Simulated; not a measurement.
# Mn2C2S6, r2SCAN: a self-consistent calculation at fixed positions

Program: an electronic-structure code (development build), plane waves with its own PAW datasets. The cell is a known structure type with other elements put in, at an estimated volume. It was generated, and needn't be a real material.

## Input

Lengths are in Å, energies in eV and positions fractional. Keys for the starting density, mixing and convergence are left out.

```yaml
crystal:
  lattice:
    - [5.60689623, 0.0, 0.0]
    - [-2.80344861, 4.85571502, 0.0]
    - [-2.80344861, 1.61857134, 6.07796276]
  atoms:
    - { symbol: Mn, position: [0.0, 0.0, 0.0] }
    - { symbol: Mn, position: [0.5, 0.5, 0.5] }
    - { symbol: C, position: [0.25, 0.75, 0.75] }
    - { symbol: C, position: [0.75, 0.25, 0.25] }
    - { symbol: S, position: [0.5272, 0.75, 0.75] }
    - { symbol: S, position: [0.25, 0.0272, 0.75] }
    - { symbol: S, position: [0.9728, 0.4728, 0.75] }
    - { symbol: S, position: [0.4728, 0.25, 0.25] }
    - { symbol: S, position: [0.75, 0.9728, 0.25] }
    - { symbol: S, position: [0.0272, 0.5272, 0.25] }
kpoints:
  mp_grid: { grid: [4, 4, 3], shift: [0.0, 0.0, 0.0] }
magnetization:
  spin_polarized: false
scf:
  occupations: { method: methfessel_paxton, width: 0.1012 }
  lower_state_search: "off"
hamiltonian:
  pseudopotentials: { kind: paw }
  xc: r2scan
basis:
  ecutwfc: 500
```

## Result

- Free energy: -13740.2747 eV per cell, -1374.0275 eV per atom (its zero depends on the PAW datasets)
- Energy extrapolated to zero smearing: -13740.2731 eV per cell
- Valence electrons: 74
- k-points at the start of the run: 17
- Spin: not polarised

Electrons near each atom are the smooth valence density's integral over a sphere (radii in Å: Mn 1.40, C 1.06, S 1.32). The spheres may overlap, only waves up to 11 Å⁻¹ are summed, and the values aren't ionic charges.

| Atom | Electrons |
|---|---|
| Mn 1 | 14.17 |
| Mn 2 | 14.17 |
| C 3 | 5.05 |
| C 4 | 5.05 |
| S 5 | 5.91 |
| S 6 | 5.91 |
| S 7 | 5.91 |
| S 8 | 5.91 |
| S 9 | 5.91 |
| S 10 | 5.91 |

Long-wave Fourier components of the smooth valence density, as its integral over the cell times exp(-iG·r), in electrons:

| h k l | d, Å | Re | Im |
|---|---|---|---|
| 1 0 -1 | 4.286 | 13.4 | 0.00 |
| 0 1 1 | 4.286 | 13.4 | 0.00 |
| 1 -1 0 | 4.286 | 13.4 | 0.00 |
| 0 1 -1 | 3.323 | 30.9 | 0.00 |
| 1 0 1 | 3.323 | 30.9 | 0.00 |
| 1 -1 -2 | 3.323 | 30.9 | 0.00 |
| 0 0 2 | 3.039 | 0.56 | 0.00 |
| 2 -1 -1 | 2.803 | 18.3 | 0.00 |
| 1 1 0 | 2.803 | 18.3 | 0.00 |
| 1 -2 -1 | 2.803 | 18.3 | 0.00 |
| 1 1 1 | 2.546 | 8.53 | 0.00 |
| 1 1 -1 | 2.546 | -8.53 | 0.00 |
| 1 -2 -2 | 2.546 | -8.53 | 0.00 |
| 2 -1 0 | 2.546 | -8.53 | 0.00 |

This state isn't known to be the ground state.
